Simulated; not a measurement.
# Bi8O4, r2SCAN: a self-consistent calculation at fixed positions

Program: an electronic-structure code (development build), plane waves with its own PAW datasets. The cell is a known structure type with other elements put in, at an estimated volume. It was generated, and needn't be a real material.

## Input

Lengths are in Å, energies in eV and positions fractional. Keys for the starting density, mixing and convergence are left out.

```yaml
crystal:
  lattice:
    - [6.758224, 0.0, 0.0]
    - [0.0, 6.701017, 0.0]
    - [-3.081696, 0.0, 6.095182]
  atoms:
    - { symbol: Bi, position: [0.16, 0.633, 0.373] }
    - { symbol: Bi, position: [0.84, 0.133, 0.127] }
    - { symbol: Bi, position: [0.84, 0.367, 0.627] }
    - { symbol: Bi, position: [0.16, 0.867, 0.873] }
    - { symbol: Bi, position: [0.35, 0.36, 0.173] }
    - { symbol: Bi, position: [0.65, 0.86, 0.327] }
    - { symbol: Bi, position: [0.65, 0.64, 0.827] }
    - { symbol: Bi, position: [0.35, 0.14, 0.673] }
    - { symbol: O, position: [0.277, 0.0, 0.288] }
    - { symbol: O, position: [0.723, 0.5, 0.212] }
    - { symbol: O, position: [0.723, 0.0, 0.712] }
    - { symbol: O, position: [0.277, 0.5, 0.788] }
kpoints:
  mp_grid: { grid: [3, 3, 3], shift: [0.5, 0.0, 0.5] }
magnetization:
  spin_polarized: false
scf:
  occupations: { method: fermi_dirac }
  lower_state_search: "off"
hamiltonian:
  pseudopotentials: { kind: paw }
  xc: r2scan
basis:
  ecutwfc: 500
```

## Result

- Free energy: -101553.1203 eV per cell, -8462.7600 eV per atom (its zero depends on the PAW datasets)
- Energy extrapolated to zero smearing: -101553.0152 eV per cell
- Valence electrons: 144
- k-points at the start of the run: 10
- Spin: not polarised

Electrons near each atom are the smooth valence density's integral over a sphere (radii in Å: Bi 1.40, O 0.95). The spheres may overlap, only waves up to 11 Å⁻¹ are summed, and the values aren't ionic charges.

| Atom | Electrons |
|---|---|
| Bi 1 | 12.69 |
| Bi 2 | 12.69 |
| Bi 3 | 12.69 |
| Bi 4 | 12.69 |
| Bi 5 | 12.68 |
| Bi 6 | 12.68 |
| Bi 7 | 12.68 |
| Bi 8 | 12.68 |
| O 9 | 5.49 |
| O 10 | 5.49 |
| O 11 | 5.49 |
| O 12 | 5.49 |

Long-wave Fourier components of the smooth valence density, as its integral over the cell times exp(-iG·r), in electrons:

| h k l | d, Å | Re | Im |
|---|---|---|---|
| 1 0 0 | 6.031 | -6.43 | 0.00 |
| 0 1 1 | 4.509 | 2.44 | 0.00 |
| 0 1 -1 | 4.509 | 2.44 | 0.00 |
| 1 1 0 | 4.483 | 0.15 | 0.00 |
| 1 -1 0 | 4.483 | -0.15 | 0.00 |
| 1 1 -1 | 4.380 | 2.35 | 0.00 |
| 1 -1 -1 | 4.380 | 2.35 | 0.00 |
| 1 0 -2 | 3.409 | -0.91 | 0.00 |
| 0 2 0 | 3.350 | 9.05 | 0.00 |
| 1 1 1 | 3.143 | 25.4 | 0.00 |
| 1 -1 1 | 3.143 | 25.4 | 0.00 |
| 0 0 2 | 3.048 | -35.0 | 0.00 |
| 1 1 -2 | 3.038 | 11.6 | 0.00 |
| 1 -1 -2 | 3.038 | -11.6 | 0.00 |

This state isn't known to be the ground state.
